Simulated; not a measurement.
# PdCl4Hg2, PBE with spin-orbit coupling: a self-consistent calculation at fixed positions

Program: an electronic-structure code (development build), plane waves with its own PAW datasets. The cell is a known structure type with other elements put in, at an estimated volume. It was generated, and needn't be a real material.

## Input

Lengths are in Å, energies in eV and positions fractional. Keys for the starting density, mixing and convergence are left out.

```yaml
crystal:
  lattice:
    - [6.979195, 0.0, 0.0]
    - [0.0, 6.979195, 0.0]
    - [0.0, 0.0, 4.172122]
  atoms:
    - { symbol: Pd, position: [0.0, 0.0, 0.0], spin: 1, spin_axis: [0.0, 0.0, 1.0] }
    - { symbol: Cl, position: [0.2278, 0.2278, 0.0] }
    - { symbol: Cl, position: [0.7722, 0.2278, 0.0] }
    - { symbol: Cl, position: [0.7722, 0.7722, 0.0] }
    - { symbol: Cl, position: [0.2278, 0.7722, 0.0] }
    - { symbol: Hg, position: [0.0, 0.5, 0.5] }
    - { symbol: Hg, position: [0.5, 0.0, 0.5] }
kpoints:
  mp_grid: { grid: [3, 3, 4], shift: [0.5, 0.5, 0.5] }
magnetization:
  noncollinear: true
  spin_orbit: true
scf:
  occupations: { method: fermi_dirac }
hamiltonian:
  pseudopotentials: { kind: paw_fr }
  xc: pbe
basis:
  ecutwfc: 420
```

## Result

- Free energy: -39003.0083 eV per cell, -5571.8583 eV per atom (its zero depends on the PAW datasets)
- Energy extrapolated to zero smearing: -39002.9293 eV per cell
- Valence electrons: 86
- k-points at the start of the run: 6
- Spin: spinor wavefunctions, with every site's spin moment under 0.01 μB

Electrons near each atom are the smooth valence density's integral over a sphere (radii in Å: Pd 1.40, Cl 1.28, Hg 1.40). The spheres may overlap, only waves up to 11 Å⁻¹ are summed, and the values aren't ionic charges.

| Atom | Electrons |
|---|---|
| Pd 1 | 17.57 |
| Cl 2 | 6.20 |
| Cl 3 | 6.20 |
| Cl 4 | 6.20 |
| Cl 5 | 6.20 |
| Hg 6 | 18.33 |
| Hg 7 | 18.33 |

Long-wave Fourier components of the smooth valence density, as its integral over the cell times exp(-iG·r), in electrons:

| h k l | d, Å | Re | Im |
|---|---|---|---|
| 0 1 0 | 6.979 | 19.8 | 0.00 |
| 1 0 0 | 6.979 | 19.8 | 0.00 |
| 1 1 0 | 4.935 | -17.6 | 0.00 |
| 1 -1 0 | 4.935 | -17.6 | 0.00 |
| 0 0 1 | 4.172 | 2.75 | 0.00 |
| 0 1 1 | 3.581 | 15.4 | 0.00 |
| 0 1 -1 | 3.581 | 15.4 | 0.00 |
| 1 0 1 | 3.581 | 15.4 | 0.00 |
| 1 0 -1 | 3.581 | 15.4 | 0.00 |
| 0 2 0 | 3.490 | 24.6 | 0.00 |
| 2 0 0 | 3.490 | 24.6 | 0.00 |
| 1 1 1 | 3.186 | 38.5 | 0.00 |
| 1 1 -1 | 3.186 | 38.5 | 0.00 |
| 1 -1 1 | 3.186 | 38.5 | 0.00 |

This state isn't known to be the ground state.
